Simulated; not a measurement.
# La4I2Ru4, r2SCAN: a self-consistent calculation at fixed positions

Program: an electronic-structure code (development build), plane waves with its own PAW datasets. The cell is a known structure type with other elements put in, then strained and with its atoms displaced. It was generated, and needn't be a real material.

## Input

Lengths are in Å, energies in eV and positions fractional. Keys for the starting density, mixing and convergence are left out.

```yaml
crystal:
  lattice:
    - [4.224309, -0.023418, -0.001542]
    - [-2.132435, 3.640437, 0.009982]
    - [-0.006763, 0.046641, 18.474323]
  atoms:
    - { symbol: La, position: [0.005872, 0.99993, 0.396099] }
    - { symbol: La, position: [0.009958, 0.973956, 0.89769] }
    - { symbol: La, position: [0.988776, 0.995759, 0.110174] }
    - { symbol: La, position: [0.013308, 0.021069, 0.61027] }
    - { symbol: I, position: [0.688704, 0.334506, 0.247498] }
    - { symbol: I, position: [0.356693, 0.674294, 0.755707] }
    - { symbol: Ru, position: [0.647092, 0.29911, 0.498435] }
    - { symbol: Ru, position: [0.374271, 0.661055, 0.001174] }
    - { symbol: Ru, position: [0.698117, 0.329156, 0.002044] }
    - { symbol: Ru, position: [0.301507, 0.636415, 0.504001] }
kpoints:
  mp_grid: { grid: [5, 5, 1], shift: [0.0, 0.5, 0.0] }
magnetization:
  spin_polarized: false
scf:
  occupations: { method: fermi_dirac, width: 0.0127 }
  lower_state_search: "off"
hamiltonian:
  pseudopotentials: { kind: paw }
  xc: r2scan
total_charge: 1
basis:
  ecutwfc: 500
```

## Result

- Free energy: -63696.9616 eV per cell, -6369.6962 eV per atom (its zero depends on the PAW datasets)
- Energy extrapolated to zero smearing: -63696.9576 eV per cell
- Valence electrons: 141
- k-points at the start of the run: 13
- Spin: not polarised

Electrons near each atom are the smooth valence density's integral over a sphere (radii in Å: La 1.40, I 1.40, Ru 1.40). The spheres may overlap, only waves up to 11 Å⁻¹ are summed, and the values aren't ionic charges.

| Atom | Electrons |
|---|---|
| La 1 | 8.18 |
| La 2 | 8.19 |
| La 3 | 8.17 |
| La 4 | 8.16 |
| I 5 | 15.11 |
| I 6 | 15.10 |
| Ru 7 | 15.43 |
| Ru 8 | 15.44 |
| Ru 9 | 15.44 |
| Ru 10 | 15.43 |

Long-wave Fourier components of the smooth valence density, as its integral over the cell times exp(-iG·r), in electrons:

| h k l | d, Å | Re | Im |
|---|---|---|---|
| 0 0 1 | 18.474 | 0.94 | -0.16 |
| 0 0 2 | 9.237 | 37.7 | -0.82 |
| 0 0 3 | 6.158 | -2.03 | -0.07 |
| 0 0 4 | 4.619 | 54.0 | -0.73 |
| 0 0 5 | 3.695 | 3.14 | -0.18 |
| 1 -1 0 | 3.668 | -13.4 | 3.71 |
| 1 0 0 | 3.633 | -12.5 | 2.08 |
| 0 1 0 | 3.628 | -12.4 | -1.94 |
| 1 -1 -1 | 3.600 | 21.3 | -0.61 |
| 1 -1 1 | 3.596 | -18.0 | 3.83 |
| 1 0 1 | 3.566 | 19.4 | 1.85 |
| 0 1 1 | 3.564 | -21.5 | 3.79 |
| 1 0 -1 | 3.564 | -22.3 | 7.47 |
| 0 1 -1 | 3.557 | 19.8 | 2.95 |

This state isn't known to be the ground state.
